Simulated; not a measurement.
# Zn2, r2SCAN0: a self-consistent calculation at fixed positions

Program: an electronic-structure code (development build), plane waves with its own PAW datasets. The cell is a known structure type with other elements put in, then strained and with its atoms displaced. It was generated, and needn't be a real material.

## Input

Lengths are in Å, energies in eV and positions fractional. Keys for the starting density, mixing and convergence are left out.

```yaml
crystal:
  lattice:
    - [1.513275, 2.599258, -0.043494]
    - [-1.509926, 2.597325, -0.072179]
    - [0.046576, -0.108437, 4.802334]
  atoms:
    - { symbol: Zn, position: [0.31308, 0.330794, 0.228402] }
    - { symbol: Zn, position: [0.661893, 0.79483, 0.748449] }
kpoints:
  mp_grid: { grid: [4, 4, 2], shift: [0, 0, 0] }
magnetization:
  spin_polarized: false
scf:
  occupations: { method: cold, width: 0.1864 }
hamiltonian:
  pseudopotentials: { kind: paw }
  xc: r2scan0
basis:
  ecutwfc: 500
```

## Result

The hybrid ran on the mesh above. Its free energy and density were then corrected to a 7×7×4 mesh, by adding the change that an r2SCAN run showed between the two meshes.

- Free energy: -6647.9481 eV per cell, -3323.9741 eV per atom (its zero depends on the PAW datasets)
- Valence electrons: 24
- k-points at the start of the run: 20
- Spin: not polarised

Electrons near each atom are the smooth valence density's integral over a sphere (radii in Å: Zn 1.40). The spheres may overlap, only waves up to 11 Å⁻¹ are summed, and the values aren't ionic charges.

| Atom | Electrons |
|---|---|
| Zn 1 | 10.97 |
| Zn 2 | 10.97 |

Long-wave Fourier components of the smooth valence density, as its integral over the cell times exp(-iG·r), in electrons:

| h k l | d, Å | Re | Im |
|---|---|---|---|
| 0 0 1 | 4.798 | 1.29 | 0.09 |
| 1 0 0 | 2.615 | -7.12 | -0.56 |
| 0 1 0 | 2.610 | -1.60 | 0.67 |
| 1 1 0 | 2.596 | -12.3 | 4.02 |
| 0 0 2 | 2.399 | -14.3 | -2.10 |
| 0 1 -1 | 2.332 | 12.7 | -6.39 |
| 1 1 -1 | 2.328 | -8.08 | 3.31 |
| 1 0 -1 | 2.302 | 12.2 | 0.07 |
| 1 0 1 | 2.290 | -12.9 | -1.97 |
| 0 1 1 | 2.256 | -13.3 | 4.44 |
| 1 1 1 | 2.242 | 6.80 | -1.69 |
| 1 1 -2 | 1.803 | 8.02 | -3.99 |
| 0 1 -2 | 1.802 | 2.42 | -1.45 |
| 1 0 -2 | 1.773 | 6.59 | -0.44 |

This state isn't known to be the ground state.
